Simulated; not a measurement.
# Sr2S2Bi2, PBE with spin-orbit coupling: a self-consistent calculation at fixed positions

Program: an electronic-structure code (development build), plane waves with its own PAW datasets. The cell is a known structure type with other elements put in, at an estimated volume. It was generated, and needn't be a real material.

## Input

Lengths are in Å, energies in eV and positions fractional. Keys for the starting density, mixing and convergence are left out.

```yaml
crystal:
  lattice:
    - [4.961856, 0.0, 0.0]
    - [-2.480928, 4.297093, 0.0]
    - [0.0, 0.0, 8.629315]
  atoms:
    - { symbol: Sr, position: [0.0, 0.0, 0.0] }
    - { symbol: Sr, position: [0.0, 0.0, 0.5] }
    - { symbol: S, position: [0.3333, 0.6667, 0.25] }
    - { symbol: S, position: [0.6666, 0.3333, 0.75] }
    - { symbol: Bi, position: [0.3333, 0.6667, 0.75] }
    - { symbol: Bi, position: [0.6666, 0.3333, 0.25] }
kpoints:
  mp_grid: { grid: [4, 4, 2], shift: [0.0, 0.0, 0.5] }
magnetization:
  noncollinear: true
  spin_orbit: true
scf:
  occupations: { method: fermi_dirac }
hamiltonian:
  pseudopotentials: { kind: paw_fr }
  xc: pbe
basis:
  ecutwfc: 420
```

## Result

- Free energy: -33774.5027 eV per cell, -5629.0838 eV per atom (its zero depends on the PAW datasets)
- Energy extrapolated to zero smearing: -33774.4455 eV per cell
- Valence electrons: 62
- k-points at the start of the run: 7
- Spin: spinor wavefunctions, with every site's spin moment under 0.01 μB

Electrons near each atom are the smooth valence density's integral over a sphere (radii in Å: Sr 1.40, S 1.32, Bi 1.40). The spheres may overlap, only waves up to 11 Å⁻¹ are summed, and the values aren't ionic charges.

| Atom | Electrons |
|---|---|
| Sr 1 | 7.96 |
| Sr 2 | 7.96 |
| S 3 | 5.17 |
| S 4 | 5.17 |
| Bi 5 | 12.91 |
| Bi 6 | 12.91 |

Long-wave Fourier components of the smooth valence density, as its integral over the cell times exp(-iG·r), in electrons:

| h k l | d, Å | Re | Im |
|---|---|---|---|
| 0 0 2 | 4.315 | -16.6 | 0.00 |
| 1 0 0 | 4.297 | -2.09 | 0.00 |
| 1 -1 0 | 4.297 | -2.09 | 0.00 |
| 0 1 0 | 4.297 | -2.08 | 0.00 |
| 1 0 1 | 3.847 | 10.8 | 0.00 |
| 1 0 -1 | 3.847 | -10.8 | 0.00 |
| 1 -1 1 | 3.847 | -10.8 | 0.00 |
| 1 -1 -1 | 3.847 | 10.8 | 0.00 |
| 0 1 1 | 3.847 | -10.8 | 0.00 |
| 0 1 -1 | 3.847 | 10.8 | 0.00 |
| 1 0 2 | 3.045 | 20.0 | 0.00 |
| 1 0 -2 | 3.045 | 20.0 | 0.00 |
| 1 -1 2 | 3.045 | 20.0 | 0.00 |
| 1 -1 -2 | 3.045 | 20.0 | 0.00 |

This state isn't known to be the ground state.
